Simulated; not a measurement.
# B2Sn5Ir6, a composed functional: a self-consistent calculation at fixed positions

Program: an electronic-structure code (development build), plane waves with its own PAW datasets. The cell is a known structure type with other elements put in, at an estimated volume. It was generated, and needn't be a real material.

## Input

Lengths are in Å, energies in eV and positions fractional. Keys for the starting density, mixing and convergence are left out.

```yaml
crystal:
  lattice:
    - [3.323593, 5.756627, 0.0]
    - [-3.323593, 5.756627, 0.0]
    - [0.0, 0.0, 5.65762]
  atoms:
    - { symbol: B, position: [0.0, 0.0, 0.5] }
    - { symbol: Sn, position: [0.0, 0.5982, 0.0] }
    - { symbol: Sn, position: [0.5982, 0.4018, 0.0] }
    - { symbol: Sn, position: [0.4018, 0.0, 0.0] }
    - { symbol: B, position: [0.0, 0.0, 0.0] }
    - { symbol: Sn, position: [0.3333, 0.3334, 0.5] }
    - { symbol: Sn, position: [0.6667, 0.6666, 0.5] }
    - { symbol: Ir, position: [0.2551, 0.7449, 0.2542] }
    - { symbol: Ir, position: [0.7449, 0.0, 0.7458] }
    - { symbol: Ir, position: [0.0, 0.2551, 0.2542] }
    - { symbol: Ir, position: [0.2551, 0.7449, 0.7458] }
    - { symbol: Ir, position: [0.7449, 0.0, 0.2542] }
    - { symbol: Ir, position: [0.0, 0.2551, 0.7458] }
kpoints:
  mp_grid: { grid: [3, 3, 3], shift: [0.0, 0.0, 0.5] }
magnetization:
  spin_polarized: false
scf:
  occupations: { method: cold, width: 0.0263 }
  lower_state_search: "off"
hamiltonian:
  pseudopotentials: { kind: paw }
  xc: { exchange: r2scan, correlation: pbe }
basis:
  ecutwfc: 500
```

## Result

- Free energy: -102188.9496 eV per cell, -7860.6884 eV per atom (its zero depends on the PAW datasets)
- Energy extrapolated to zero smearing: -102188.9489 eV per cell
- Valence electrons: 178
- k-points at the start of the run: 8
- Spin: not polarised

Electrons near each atom are the smooth valence density's integral over a sphere (radii in Å: B 1.15, Sn 1.40, Ir 1.40). The spheres may overlap, only waves up to 11 Å⁻¹ are summed, and the values aren't ionic charges.

| Atom | Electrons |
|---|---|
| B 1 | 3.24 |
| Sn 2 | 12.40 |
| Sn 3 | 12.40 |
| Sn 4 | 12.40 |
| B 5 | 3.22 |
| Sn 6 | 12.20 |
| Sn 7 | 12.20 |
| Ir 8 | 16.24 |
| Ir 9 | 16.24 |
| Ir 10 | 16.24 |
| Ir 11 | 16.24 |
| Ir 12 | 16.24 |
| Ir 13 | 16.24 |

Long-wave Fourier components of the smooth valence density, as its integral over the cell times exp(-iG·r), in electrons:

| h k l | d, Å | Re | Im |
|---|---|---|---|
| 0 1 0 | 5.757 | 12.9 | 0.00 |
| 1 0 0 | 5.757 | 12.9 | 0.00 |
| 1 1 0 | 5.757 | 12.9 | 0.00 |
| 0 0 1 | 5.658 | 9.26 | 0.00 |
| 0 1 1 | 4.035 | 3.10 | 0.00 |
| 0 1 -1 | 4.035 | 3.10 | 0.00 |
| 1 0 1 | 4.035 | 3.09 | 0.00 |
| 1 0 -1 | 4.035 | 3.09 | 0.00 |
| 1 1 1 | 4.035 | 3.09 | 0.00 |
| 1 1 -1 | 4.035 | 3.09 | 0.00 |
| 1 -1 0 | 3.324 | -14.1 | 26.7 |
| 1 2 0 | 3.324 | -14.1 | 26.7 |
| 2 1 0 | 3.324 | -14.1 | -26.7 |
| 0 2 0 | 2.878 | -11.3 | 0.00 |

This state isn't known to be the ground state.
